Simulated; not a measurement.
# Si6Ti10, PBE: a self-consistent calculation at fixed positions

Program: an electronic-structure code (development build), plane waves with its own PAW datasets. The cell is a known structure type with other elements put in, then strained and with its atoms displaced. It was generated, and needn't be a real material.

## Input

Lengths are in Å, energies in eV and positions fractional. Keys for the starting density, mixing and convergence are left out.

```yaml
crystal:
  lattice:
    - [3.665339, 6.407871, -0.002662]
    - [-3.796638, 6.483676, 0.114229]
    - [-0.081003, 0.044637, 5.10451]
  atoms:
    - { symbol: Si, position: [0.608674, 0.393765, 0.239716] }
    - { symbol: Si, position: [0.615363, 0.006427, 0.754527] }
    - { symbol: Si, position: [0.990552, 0.608743, 0.263789] }
    - { symbol: Si, position: [0.406203, 0.610842, 0.772131] }
    - { symbol: Si, position: [0.421135, 0.990469, 0.241041] }
    - { symbol: Si, position: [0.992514, 0.408758, 0.749753] }
    - { symbol: Ti, position: [0.340679, 0.330204, 0.99777] }
    - { symbol: Ti, position: [0.665629, 0.67374, 0.502544] }
    - { symbol: Ti, position: [0.675703, 0.659302, 0.99329] }
    - { symbol: Ti, position: [0.322474, 0.339428, 0.506383] }
    - { symbol: Ti, position: [0.239816, 0.756445, 0.2532] }
    - { symbol: Ti, position: [0.235528, 0.00989, 0.751796] }
    - { symbol: Ti, position: [0.022717, 0.221062, 0.248358] }
    - { symbol: Ti, position: [0.767481, 0.225376, 0.759146] }
    - { symbol: Ti, position: [0.781874, 0.999642, 0.268483] }
    - { symbol: Ti, position: [0.005602, 0.776945, 0.755559] }
kpoints:
  mp_grid: { grid: [3, 3, 4], shift: [0.0, 0.0, 0.0] }
magnetization:
  spin_polarized: false
scf:
  occupations: { method: tetrahedron }
  lower_state_search: "off"
hamiltonian:
  pseudopotentials: { kind: paw }
  xc: pbe
basis:
  ecutwfc: 420
```

## Result

- Free energy: -28822.6091 eV per cell, -1801.4131 eV per atom (its zero depends on the PAW datasets)
- Valence electrons: 144
- k-points at the start of the run: 19
- Spin: not polarised

Electrons near each atom are the smooth valence density's integral over a sphere (radii in Å: Si 1.40, Ti 1.40). The spheres may overlap, only waves up to 11 Å⁻¹ are summed, and the values aren't ionic charges.

| Atom | Electrons |
|---|---|
| Si 1 | 3.62 |
| Si 2 | 3.71 |
| Si 3 | 3.68 |
| Si 4 | 3.68 |
| Si 5 | 3.66 |
| Si 6 | 3.69 |
| Ti 7 | 11.24 |
| Ti 8 | 11.31 |
| Ti 9 | 11.36 |
| Ti 10 | 11.21 |
| Ti 11 | 10.89 |
| Ti 12 | 10.88 |
| Ti 13 | 10.87 |
| Ti 14 | 10.96 |
| Ti 15 | 10.95 |
| Ti 16 | 10.93 |

Long-wave Fourier components of the smooth valence density, as its integral over the cell times exp(-iG·r), in electrons:

| h k l | d, Å | Re | Im |
|---|---|---|---|
| 0 1 0 | 6.512 | 1.89 | 0.00 |
| 1 1 0 | 6.444 | 0.69 | 0.69 |
| 1 0 0 | 6.400 | 1.61 | -0.77 |
| 0 0 1 | 5.102 | 0.33 | 1.17 |
| 0 1 1 | 4.088 | -0.32 | -0.84 |
| 1 1 1 | 4.034 | 1.16 | -1.24 |
| 1 0 -1 | 4.026 | 0.25 | 0.97 |
| 1 1 -1 | 3.968 | 1.39 | -0.58 |
| 1 0 1 | 3.954 | -1.88 | -0.55 |
| 0 1 -1 | 3.948 | -1.80 | -1.50 |
| 1 2 0 | 3.755 | 17.0 | 1.18 |
| 1 -1 0 | 3.729 | 19.3 | 0.85 |
| 2 1 0 | 3.691 | 15.4 | 1.45 |
| 0 2 0 | 3.256 | -25.7 | -2.81 |

This state isn't known to be the ground state.
